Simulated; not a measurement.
# Pb2Se2, PBE0: a self-consistent calculation at fixed positions

Program: an electronic-structure code (development build), plane waves with its own PAW datasets. The cell is strained, with displaced atoms. It was generated, and needn't be a real material.

## Input

Lengths are in Å, energies in eV and positions fractional. Keys for the starting density, mixing and convergence are left out.

```yaml
crystal:
  lattice:
    - [-3.029113, 6.053621, 3.023559]
    - [3.050105, 0.005138, 3.034276]
    - [3.064023, 3.048655, -0.008779]
  atoms:
    - { symbol: Pb, position: [0.016295, 0.059225, 0.997563] }
    - { symbol: Pb, position: [0.476377, 0.385612, 0.029515] }
    - { symbol: Se, position: [0.257355, 0.798932, 0.537708] }
    - { symbol: Se, position: [0.753981, 0.264299, 0.492453] }
kpoints:
  mp_grid: { grid: [2, 3, 3], shift: [0, 0, 0] }
magnetization:
  spin_polarized: false
scf:
  occupations: { method: fermi_dirac, width: 0.0384 }
hamiltonian:
  pseudopotentials: { kind: paw }
  xc: pbe0
basis:
  ecutwfc: 420
```

## Result

The hybrid ran on the mesh above. Its free energy and density were then corrected to a 3×5×5 mesh, by adding the change that a PBE run showed between the two meshes.

- Free energy: -34756.3679 eV per cell, -8689.0920 eV per atom (its zero depends on the PAW datasets)
- Valence electrons: 60
- k-points at the start of the run: 10
- Spin: not polarised

Electrons near each atom are the smooth valence density's integral over a sphere (radii in Å: Pb 1.40, Se 1.40). The spheres may overlap, only waves up to 11 Å⁻¹ are summed, and the values aren't ionic charges.

| Atom | Electrons |
|---|---|
| Pb 1 | 11.85 |
| Pb 2 | 11.98 |
| Se 3 | 15.17 |
| Se 4 | 14.96 |

Long-wave Fourier components of the smooth valence density, as its integral over the cell times exp(-iG·r), in electrons:

| h k l | d, Å | Re | Im |
|---|---|---|---|
| 1 0 0 | 6.997 | -0.26 | -2.93 |
| 0 1 1 | 3.683 | -5.20 | -5.82 |
| 1 0 1 | 3.677 | 3.64 | -0.94 |
| 0 1 0 | 3.664 | 4.17 | -9.49 |
| 0 0 1 | 3.528 | -6.58 | 0.81 |
| 1 1 1 | 3.514 | -7.50 | 9.07 |
| 1 -1 0 | 3.507 | -7.95 | -6.21 |
| 2 0 0 | 3.498 | -7.27 | 2.45 |
| 1 -1 -1 | 3.052 | 35.2 | 4.55 |
| 2 0 1 | 3.036 | 36.3 | -4.18 |
| 1 1 0 | 3.036 | 32.9 | -2.87 |
| 1 0 -1 | 2.800 | -2.38 | -3.21 |
| 2 -1 0 | 2.784 | -1.32 | 3.74 |
| 2 1 1 | 2.784 | 6.34 | -10.7 |

This state isn't known to be the ground state.
